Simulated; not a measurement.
# F4Se4Sc2, PBE: a self-consistent calculation at fixed positions

Program: an electronic-structure code (development build), plane waves with its own PAW datasets. The cell is a known structure type with other elements put in, then strained and with its atoms displaced. It was generated, and needn't be a real material.

## Input

Lengths are in Å, energies in eV and positions fractional. Keys for the starting density, mixing and convergence are left out.

```yaml
crystal:
  lattice:
    - [5.94858, 0.065217, -0.000613]
    - [-2.91152, 5.269142, 0.078544]
    - [-2.458632, 1.719589, 6.157963]
  atoms:
    - { symbol: F, position: [0.570516, 0.32546, 0.237488] }
    - { symbol: F, position: [0.449828, 0.660139, 0.800427] }
    - { symbol: Se, position: [0.924427, 0.102259, 0.702381] }
    - { symbol: Se, position: [0.05199, 0.932842, 0.315533] }
    - { symbol: F, position: [0.183076, 0.516545, 0.217176] }
    - { symbol: F, position: [0.792885, 0.452498, 0.808044] }
    - { symbol: Se, position: [0.27002, 0.058456, 0.859747] }
    - { symbol: Se, position: [0.706356, 0.929464, 0.15704] }
    - { symbol: Sc, position: [0.159638, 0.29378, 0.972283] }
    - { symbol: Sc, position: [0.872635, 0.70755, 0.002933] }
kpoints:
  mp_grid: { grid: [4, 4, 3], shift: [0.5, 0.5, 0.0] }
magnetization:
  spin_polarized: false
scf:
  occupations: { method: fermi_dirac }
  lower_state_search: "off"
hamiltonian:
  pseudopotentials: { kind: paw }
  xc: pbe
basis:
  ecutwfc: 420
```

## Result

- Free energy: -29384.2321 eV per cell, -2938.4232 eV per atom (its zero depends on the PAW datasets)
- Energy extrapolated to zero smearing: -29384.1307 eV per cell
- Valence electrons: 114
- k-points at the start of the run: 24
- Spin: not polarised

Electrons near each atom are the smooth valence density's integral over a sphere (radii in Å: F 0.96, Se 1.40, Sc 1.40). The spheres may overlap, only waves up to 11 Å⁻¹ are summed, and the values aren't ionic charges.

| Atom | Electrons |
|---|---|
| F 1 | 6.62 |
| F 2 | 6.66 |
| Se 3 | 15.66 |
| Se 4 | 15.58 |
| F 5 | 6.63 |
| F 6 | 6.65 |
| Se 7 | 15.63 |
| Se 8 | 15.48 |
| Sc 9 | 10.05 |
| Sc 10 | 9.77 |

Long-wave Fourier components of the smooth valence density, as its integral over the cell times exp(-iG·r), in electrons:

| h k l | d, Å | Re | Im |
|---|---|---|---|
| 0 0 1 | 6.131 | 31.7 | 0.54 |
| 1 0 0 | 5.128 | 22.8 | 1.39 |
| 0 1 0 | 5.078 | 24.8 | -3.25 |
| 1 -1 -1 | 4.859 | 8.10 | -0.77 |
| 0 1 1 | 4.616 | 11.7 | -0.36 |
| 1 -1 0 | 4.604 | 26.0 | 2.08 |
| 1 0 -1 | 4.400 | -7.89 | -3.00 |
| 1 0 1 | 3.590 | 2.27 | -0.58 |
| 0 1 -1 | 3.454 | -14.1 | 2.23 |
| 1 -1 -2 | 3.320 | -31.7 | -12.0 |
| 1 -1 1 | 3.083 | 3.00 | -1.50 |
| 0 0 2 | 3.066 | -29.8 | 8.54 |
| 1 1 0 | 3.065 | 5.00 | -1.42 |
| 0 1 2 | 3.039 | -7.73 | 3.65 |

This state isn't known to be the ground state.
